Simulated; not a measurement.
# Ba4Te4Se4Ge2, BLYP: a self-consistent calculation at fixed positions

Program: an electronic-structure code (development build), plane waves with its own PAW datasets. The cell is a slab in vacuum. It was generated, and needn't be a real material.

## Input

Lengths are in Å, energies in eV and positions fractional. Keys for the starting density, mixing and convergence are left out.

```yaml
crystal:
  lattice:
    - [7.197371, 0.0, 0.0]
    - [0.917373, 9.206807, 0.0]
    - [0.0, 0.0, 22.65769879]
  atoms:
    - { symbol: Ba, position: [0.256373, 0.02527, 0.38638602] }
    - { symbol: Ba, position: [0.707447, 0.770029, 0.5455341] }
    - { symbol: Te, position: [0.251156, 0.282606, 0.50289207] }
    - { symbol: Te, position: [0.68941, 0.509403, 0.43180763] }
    - { symbol: Se, position: [0.444888, 0.012201, 0.6154853] }
    - { symbol: Se, position: [0.944568, 0.532153, 0.61061909] }
    - { symbol: Se, position: [0.450236, 0.529092, 0.62485158] }
    - { symbol: Se, position: [0.929117, 0.028906, 0.61157119] }
    - { symbol: Ge, position: [0.215697, 0.522684, 0.54923226] }
    - { symbol: Ge, position: [0.751612, 0.26342, 0.37514842] }
    - { symbol: Ba, position: [0.25981, 0.546806, 0.38013518] }
    - { symbol: Ba, position: [0.727721, 0.275068, 0.54642238] }
    - { symbol: Te, position: [0.211531, 0.752243, 0.50081125] }
    - { symbol: Te, position: [0.719885, 0.038495, 0.44302976] }
kpoints:
  mp_grid: { grid: [3, 2, 1], shift: [0.5, 0.0, 0.0] }
magnetization:
  spin_polarized: false
scf:
  occupations: { method: fermi_dirac, width: 0.1221 }
  lower_state_search: "off"
hamiltonian:
  pseudopotentials: { kind: paw }
  xc: blyp
efield:
  axis: 3
  dipole_correction: true
basis:
  ecutwfc: 420
```

## Result

- Free energy: -82401.4743 eV per cell, -5885.8196 eV per atom (its zero depends on the PAW datasets)
- Energy extrapolated to zero smearing: -82401.1427 eV per cell
- Valence electrons: 196
- k-points at the start of the run: 4
- Spin: not polarised

Electrons near each atom are the smooth valence density's integral over a sphere (radii in Å: Ba 1.40, Te 1.40, Se 1.40, Ge 1.40). The spheres may overlap, only waves up to 11 Å⁻¹ are summed, and the values aren't ionic charges.

| Atom | Electrons |
|---|---|
| Ba 1 | 7.29 |
| Ba 2 | 7.38 |
| Te 3 | 14.20 |
| Te 4 | 14.22 |
| Se 5 | 14.64 |
| Se 6 | 14.99 |
| Se 7 | 14.88 |
| Se 8 | 14.74 |
| Ge 9 | 13.26 |
| Ge 10 | 12.74 |
| Ba 11 | 7.34 |
| Ba 12 | 7.41 |
| Te 13 | 14.25 |
| Te 14 | 14.22 |

Long-wave Fourier components of the smooth valence density, as its integral over the cell times exp(-iG·r), in electrons:

| h k l | d, Å | Re | Im |
|---|---|---|---|
| 0 0 1 | 22.658 | -165 | 17.6 |
| 0 0 2 | 11.329 | 87.7 | -26.9 |
| 0 1 0 | 9.207 | -17.2 | -10.9 |
| 0 1 1 | 8.530 | 3.90 | 5.24 |
| 0 1 -1 | 8.530 | 26.3 | 10.1 |
| 0 0 3 | 7.553 | -5.74 | 23.2 |
| 1 0 0 | 7.162 | -6.56 | 1.59 |
| 0 1 2 | 7.145 | 6.00 | 4.52 |
| 0 1 -2 | 7.145 | -26.0 | -4.85 |
| 1 0 1 | 6.829 | 13.0 | 2.57 |
| 1 0 -1 | 6.829 | -4.23 | -1.36 |
| 1 0 2 | 6.054 | -14.9 | -12.1 |
| 1 0 -2 | 6.054 | 15.8 | -1.58 |
| 1 1 0 | 5.946 | 17.8 | 16.2 |

This state isn't known to be the ground state.
